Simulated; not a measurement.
# Co4F10, PBE: a self-consistent calculation at fixed positions

Program: an electronic-structure code (development build), plane waves with its own PAW datasets. The cell is a known structure type with other elements put in, at an estimated volume. It was generated, and needn't be a real material.

## Input

Lengths are in Å, energies in eV and positions fractional. Keys for the starting density, mixing and convergence are left out.

```yaml
crystal:
  lattice:
    - [3.877271, 3.762342, 0.0]
    - [3.877271, -3.762342, 0.0]
    - [-3.580067, 0.0, -6.170075]
  atoms:
    - { symbol: Co, position: [0.0, 0.0, 0.0], spin: 3.0 }
    - { symbol: Co, position: [0.5, 0.5, 0.5], spin: 3.0 }
    - { symbol: Co, position: [0.5, 0.5, 0.0], spin: -3.0 }
    - { symbol: Co, position: [0.0, 0.0, 0.5], spin: -3.0 }
    - { symbol: F, position: [0.803, 0.697, 0.75] }
    - { symbol: F, position: [0.197, 0.303, 0.25] }
    - { symbol: F, position: [0.0981, 0.1435, 0.8241] }
    - { symbol: F, position: [0.3565, 0.4019, 0.6759] }
    - { symbol: F, position: [0.9019, 0.8565, 0.1759] }
    - { symbol: F, position: [0.6435, 0.5981, 0.3241] }
    - { symbol: F, position: [0.3022, 0.8114, 0.0333] }
    - { symbol: F, position: [0.6886, 0.1978, 0.4667] }
    - { symbol: F, position: [0.6978, 0.1886, 0.9667] }
    - { symbol: F, position: [0.3114, 0.8022, 0.5333] }
kpoints:
  mp_grid: { grid: [4, 4, 3], shift: [0.5, 0.5, 0.5] }
magnetization:
  spin_polarized: true
scf:
  occupations: { method: fermi_dirac }
hamiltonian:
  pseudopotentials: { kind: paw }
  xc: pbe
basis:
  ecutwfc: 420
```

## Result

- Free energy: -28584.4263 eV per cell, -2041.7447 eV per atom (its zero depends on the PAW datasets)
- Energy extrapolated to zero smearing: -28584.2203 eV per cell
- Valence electrons: 138
- k-points at the start of the run: 16
- Spin: collinear
- Total spin moment of the cell: about 0.8 μB

Electrons near each atom are the smooth valence density's integral over a sphere (radii in Å: Co 1.39, F 0.96). The spheres may overlap, only waves up to 11 Å⁻¹ are summed, and the values aren't ionic charges. The spin moments are the program's own, from other spheres that don't overlap.

| Atom | Electrons | Spin moment, μB |
|---|---|---|
| Co 1 | 17.31 | 2.74 |
| Co 2 | 17.31 | 2.74 |
| Co 3 | 16.23 | -2.54 |
| Co 4 | 16.23 | -2.54 |
| F 5 | 6.73 | 0.16 |
| F 6 | 6.73 | 0.16 |
| F 7 | 6.71 | 0.01 |
| F 8 | 6.71 | 0.01 |
| F 9 | 6.71 | 0.01 |
| F 10 | 6.71 | 0.01 |
| F 11 | 6.71 | 0.03 |
| F 12 | 6.71 | 0.03 |
| F 13 | 6.71 | 0.03 |
| F 14 | 6.71 | 0.03 |

Long-wave Fourier components of the smooth valence density, as its integral over the cell times exp(-iG·r), in electrons:

| h k l | d, Å | Re | Im |
|---|---|---|---|
| 0 1 0 | 5.007 | 2.30 | 0.00 |
| 1 0 0 | 5.007 | -2.30 | 0.00 |
| 0 1 -1 | 4.885 | 5.50 | 0.00 |
| 1 0 -1 | 4.885 | 5.50 | 0.00 |
| 1 -1 0 | 3.762 | 62.3 | 0.00 |
| 1 1 0 | 3.354 | 58.7 | 0.00 |
| 0 1 1 | 3.326 | 11.0 | 0.00 |
| 1 0 1 | 3.326 | 11.0 | 0.00 |
| 0 1 -2 | 3.220 | 1.78 | 0.00 |
| 1 0 -2 | 3.220 | -1.78 | 0.00 |
| 1 -1 1 | 3.212 | 1.03 | 0.00 |
| 1 -1 -1 | 3.212 | -1.03 | 0.00 |
| 1 1 -2 | 3.211 | 64.9 | 0.00 |
| 0 0 2 | 3.085 | 45.7 | 0.00 |

A later search on this cell and these settings reached a state 4.9 meV per atom lower, so the state above isn't the ground state.
